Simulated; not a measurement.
# Lu2Ni4, r2SCAN: a self-consistent calculation at fixed positions

Program: an electronic-structure code (development build), plane waves with its own PAW datasets. The cell is a known structure type with other elements put in, then strained and with its atoms displaced. It was generated, and needn't be a real material.

## Input

Lengths are in Å, energies in eV and positions fractional. Keys for the starting density, mixing and convergence are left out.

```yaml
crystal:
  lattice:
    - [-0.001979, 3.452764, 3.440127]
    - [3.417108, -0.001831, 3.439978]
    - [3.43007, 3.465577, -0.014792]
  atoms:
    - { symbol: Lu, position: [0.005172, 0.988898, 0.98195] }
    - { symbol: Lu, position: [0.250835, 0.253693, 0.244298] }
    - { symbol: Ni, position: [0.597482, 0.637218, 0.636683] }
    - { symbol: Ni, position: [0.138727, 0.629016, 0.620558] }
    - { symbol: Ni, position: [0.623137, 0.628171, 0.11939] }
    - { symbol: Ni, position: [0.631291, 0.134342, 0.610001] }
kpoints:
  mp_grid: { grid: [5, 5, 5], shift: [0.5, 0.5, 0.5] }
magnetization:
  spin_polarized: false
scf:
  occupations: { method: fermi_dirac }
  lower_state_search: "off"
hamiltonian:
  pseudopotentials: { kind: paw }
  xc: r2scan
basis:
  ecutwfc: 500
```

## Result

- Free energy: -52871.1550 eV per cell, -8811.8592 eV per atom (its zero depends on the PAW datasets)
- Energy extrapolated to zero smearing: -52871.0985 eV per cell
- Valence electrons: 122
- k-points at the start of the run: 63
- Spin: not polarised

Electrons near each atom are the smooth valence density's integral over a sphere (radii in Å: Lu 1.40, Ni 1.38). The spheres may overlap, only waves up to 11 Å⁻¹ are summed, and the values aren't ionic charges.

| Atom | Electrons |
|---|---|
| Lu 1 | 23.15 |
| Lu 2 | 23.13 |
| Ni 3 | 18.13 |
| Ni 4 | 18.13 |
| Ni 5 | 18.10 |
| Ni 6 | 18.09 |

Long-wave Fourier components of the smooth valence density, as its integral over the cell times exp(-iG·r), in electrons:

| h k l | d, Å | Re | Im |
|---|---|---|---|
| 0 0 1 | 3.992 | -1.30 | 3.86 |
| 1 0 0 | 3.973 | -4.30 | -1.44 |
| 0 1 0 | 3.972 | -1.62 | 3.88 |
| 1 1 1 | 3.970 | -3.06 | 2.09 |
| 1 0 1 | 3.460 | 2.36 | 0.99 |
| 1 1 0 | 3.447 | 4.33 | 1.13 |
| 0 1 1 | 3.425 | -3.20 | 3.29 |
| 0 1 -1 | 2.447 | 30.0 | 0.30 |
| 1 1 2 | 2.438 | 29.3 | 4.83 |
| 2 1 1 | 2.437 | 30.2 | 1.42 |
| 1 0 -1 | 2.435 | 29.3 | 0.22 |
| 1 -1 0 | 2.430 | 29.3 | 2.63 |
| 1 2 1 | 2.424 | 29.3 | 3.20 |
| 1 0 2 | 2.089 | 25.0 | 33.0 |

This state isn't known to be the ground state.
